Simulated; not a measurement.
# B2I6, PBE: a self-consistent calculation at fixed positions

Program: an electronic-structure code (development build), plane waves with its own PAW datasets. The cell matches entry 1511187 of the Crystallography Open Database, at 0.989 times its volume per atom.

## Input

Lengths are in Å, energies in eV and positions fractional. Keys for the starting density, mixing and convergence are left out.

```yaml
crystal:
  lattice:
    - [3.485843, 6.037654, 0.0]
    - [-3.485843, 6.037654, 0.0]
    - [0.0, 0.0, 7.235643]
  atoms:
    - { symbol: B, position: [0.6667, 0.6666, 0.25] }
    - { symbol: B, position: [0.3334, 0.3333, 0.75] }
    - { symbol: I, position: [0.35498, 0.96175, 0.25] }
    - { symbol: I, position: [0.03825, 0.31673, 0.75] }
    - { symbol: I, position: [0.68327, 0.35498, 0.25] }
    - { symbol: I, position: [0.64502, 0.03825, 0.75] }
    - { symbol: I, position: [0.96175, 0.68327, 0.25] }
    - { symbol: I, position: [0.31673, 0.64502, 0.75] }
kpoints:
  mp_grid: { grid: [3, 3, 3], shift: [0.0, 0.0, 0.0] }
magnetization:
  spin_polarized: false
scf:
  occupations: { method: fermi_dirac }
  lower_state_search: "off"
hamiltonian:
  pseudopotentials: { kind: paw }
  xc: pbe
basis:
  ecutwfc: 420
```

## Result

- Free energy: -45389.5423 eV per cell, -5673.6928 eV per atom (its zero depends on the PAW datasets)
- Energy extrapolated to zero smearing: -45389.5423 eV per cell
- Valence electrons: 108
- k-points at the start of the run: 10
- Spin: not polarised

Electrons near each atom are the smooth valence density's integral over a sphere (radii in Å: B 1.15, I 1.40). The spheres may overlap, only waves up to 11 Å⁻¹ are summed, and the values aren't ionic charges.

| Atom | Electrons |
|---|---|
| B 1 | 2.85 |
| B 2 | 2.85 |
| I 3 | 15.15 |
| I 4 | 15.15 |
| I 5 | 15.15 |
| I 6 | 15.15 |
| I 7 | 15.15 |
| I 8 | 15.15 |

Long-wave Fourier components of the smooth valence density, as its integral over the cell times exp(-iG·r), in electrons:

| h k l | d, Å | Re | Im |
|---|---|---|---|
| 0 1 0 | 6.038 | -3.81 | 0.00 |
| 1 0 0 | 6.038 | -3.81 | 0.00 |
| 1 1 0 | 6.038 | -3.81 | 0.00 |
| 0 1 1 | 4.636 | 13.2 | 0.00 |
| 0 1 -1 | 4.636 | -13.2 | 0.00 |
| 1 0 1 | 4.636 | 13.2 | 0.00 |
| 1 0 -1 | 4.636 | -13.2 | 0.00 |
| 1 1 1 | 4.636 | -13.2 | 0.00 |
| 1 1 -1 | 4.636 | 13.2 | 0.00 |
| 0 0 2 | 3.618 | -73.0 | 0.00 |
| 1 -1 0 | 3.486 | -29.4 | 0.00 |
| 1 2 0 | 3.486 | -29.4 | 0.00 |
| 2 1 0 | 3.486 | -29.4 | 0.00 |
| 1 -1 1 | 3.140 | -52.2 | 0.00 |

This state isn't known to be the ground state.
